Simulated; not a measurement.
# O6Zn2Bi2, a composed functional: a self-consistent calculation at fixed positions

Program: an electronic-structure code (development build), plane waves with its own PAW datasets. The cell is a known structure type with other elements put in, then strained and with its atoms displaced. It was generated, and needn't be a real material.

## Input

Lengths are in Å, energies in eV and positions fractional. Keys for the starting density, mixing and convergence are left out.

```yaml
crystal:
  lattice:
    - [2.709, 4.600967, -0.088977]
    - [-2.65528, 4.569951, 0.035192]
    - [-2.792442, 1.483151, 5.237548]
  atoms:
    - { symbol: O, position: [0.444736, 0.775815, 0.289965] }
    - { symbol: O, position: [0.811746, 0.119442, 0.294103] }
    - { symbol: O, position: [0.034071, 0.545105, 0.276547] }
    - { symbol: O, position: [0.574379, 0.266034, 0.710534] }
    - { symbol: O, position: [0.187871, 0.850463, 0.729496] }
    - { symbol: O, position: [0.954531, 0.497186, 0.709179] }
    - { symbol: Zn, position: [0.353166, 0.296767, 0.080119] }
    - { symbol: Zn, position: [0.64254, 0.703433, 0.925121] }
    - { symbol: Bi, position: [0.134824, 0.675325, 0.478685] }
    - { symbol: Bi, position: [0.852854, 0.328111, 0.491797] }
kpoints:
  mp_grid: { grid: [4, 5, 4], shift: [0.0, 0.5, 0.5] }
magnetization:
  spin_polarized: false
scf:
  occupations: { method: fermi_dirac }
  lower_state_search: "off"
hamiltonian:
  pseudopotentials: { kind: paw }
  xc: { exchange: { slater: 0.51, rpbe: 0.49 }, correlation: pbesol }
basis:
  ecutwfc: 420
```

## Result

- Free energy: -34314.2303 eV per cell, -3431.4230 eV per atom (its zero depends on the PAW datasets)
- Energy extrapolated to zero smearing: -34314.1907 eV per cell
- Valence electrons: 90
- k-points at the start of the run: 40
- Spin: not polarised

Electrons near each atom are the smooth valence density's integral over a sphere (radii in Å: O 0.95, Zn 1.40, Bi 1.40). The spheres may overlap, only waves up to 11 Å⁻¹ are summed, and the values aren't ionic charges.

| Atom | Electrons |
|---|---|
| O 1 | 5.68 |
| O 2 | 5.89 |
| O 3 | 5.90 |
| O 4 | 5.67 |
| O 5 | 5.71 |
| O 6 | 5.79 |
| Zn 7 | 10.93 |
| Zn 8 | 10.91 |
| Bi 9 | 14.25 |
| Bi 10 | 13.82 |

Long-wave Fourier components of the smooth valence density, as its integral over the cell times exp(-iG·r), in electrons:

| h k l | d, Å | Re | Im |
|---|---|---|---|
| 0 0 1 | 5.180 | -11.9 | -2.28 |
| 0 1 1 | 4.456 | 1.40 | -0.77 |
| 1 1 0 | 4.411 | 1.09 | 1.19 |
| 1 0 0 | 4.400 | 5.78 | 1.34 |
| 1 0 -1 | 4.073 | -18.8 | -0.60 |
| 1 1 1 | 3.929 | -12.2 | 0.84 |
| 0 1 0 | 3.904 | -17.4 | 2.06 |
| 0 1 2 | 3.020 | -24.0 | -0.44 |
| 1 1 -1 | 2.981 | -20.6 | -1.91 |
| 1 0 1 | 2.917 | -23.0 | -2.03 |
| 1 -1 -1 | 2.680 | 17.2 | -0.41 |
| 2 1 0 | 2.668 | 17.1 | 3.18 |
| 1 2 1 | 2.643 | 18.6 | 1.53 |
| 1 0 -2 | 2.640 | 9.51 | -0.78 |

This state isn't known to be the ground state.
